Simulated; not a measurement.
# BaV2Li2Ge2, a composed functional: a self-consistent calculation at fixed positions

Program: an electronic-structure code (development build), plane waves with its own PAW datasets. The cell is a known structure type with other elements put in, at an estimated volume. It was generated, and needn't be a real material.

## Input

Lengths are in Å, energies in eV and positions fractional. Keys for the starting density, mixing and convergence are left out.

```yaml
crystal:
  lattice:
    - [4.60293789, 0.0, 0.0]
    - [-2.30146844, 3.98626223, 0.0]
    - [0.0, -2.65750512, 8.70564726]
  atoms:
    - { symbol: Ba, position: [0.0, 0.0, 0.0] }
    - { symbol: V, position: [0.86435, 0.7287, 0.59305] }
    - { symbol: V, position: [0.13565, 0.2713, 0.40695] }
    - { symbol: Li, position: [0.4296, 0.8592, 0.2888] }
    - { symbol: Li, position: [0.5704, 0.1408, 0.7112] }
    - { symbol: Ge, position: [0.75706, 0.51412, 0.27118] }
    - { symbol: Ge, position: [0.24294, 0.48588, 0.72882] }
kpoints:
  mp_grid: { grid: [5, 5, 2], shift: [0.0, 0.5, 0.0] }
magnetization:
  spin_polarized: false
scf:
  occupations: { method: fermi_dirac }
  lower_state_search: "off"
hamiltonian:
  pseudopotentials: { kind: paw }
  xc: { exchange: b88, correlation: pbe }
basis:
  ecutwfc: 420
```

## Result

- Free energy: -20830.1409 eV per cell, -2975.7344 eV per atom (its zero depends on the PAW datasets)
- Energy extrapolated to zero smearing: -20830.0144 eV per cell
- Valence electrons: 70
- k-points at the start of the run: 18
- Spin: not polarised

Electrons near each atom are the smooth valence density's integral over a sphere (radii in Å: Ba 1.40, V 1.40, Li 1.40, Ge 1.40). The spheres may overlap, only waves up to 11 Å⁻¹ are summed, and the values aren't ionic charges.

| Atom | Electrons |
|---|---|
| Ba 1 | 7.35 |
| V 2 | 11.72 |
| V 3 | 11.72 |
| Li 4 | 2.79 |
| Li 5 | 2.79 |
| Ge 6 | 12.87 |
| Ge 7 | 12.87 |

Long-wave Fourier components of the smooth valence density, as its integral over the cell times exp(-iG·r), in electrons:

| h k l | d, Å | Re | Im |
|---|---|---|---|
| 0 0 1 | 8.706 | -16.7 | 0.00 |
| 0 0 2 | 4.353 | -12.7 | 0.00 |
| 0 1 -1 | 3.941 | 15.1 | 0.00 |
| 1 0 0 | 3.941 | 15.1 | 0.00 |
| 1 -1 0 | 3.941 | 15.1 | 0.00 |
| 0 1 0 | 3.813 | -16.8 | 0.00 |
| 1 0 -1 | 3.813 | -16.8 | 0.00 |
| 1 -1 1 | 3.813 | -16.8 | 0.00 |
| 1 -1 -1 | 3.402 | 6.62 | 0.00 |
| 0 1 -2 | 3.402 | 6.62 | 0.00 |
| 1 0 1 | 3.402 | 6.62 | 0.00 |
| 0 1 1 | 3.169 | 2.90 | 0.00 |
| 1 -1 2 | 3.169 | 2.89 | 0.00 |
| 1 0 -2 | 3.169 | 2.89 | 0.00 |

This state isn't known to be the ground state.
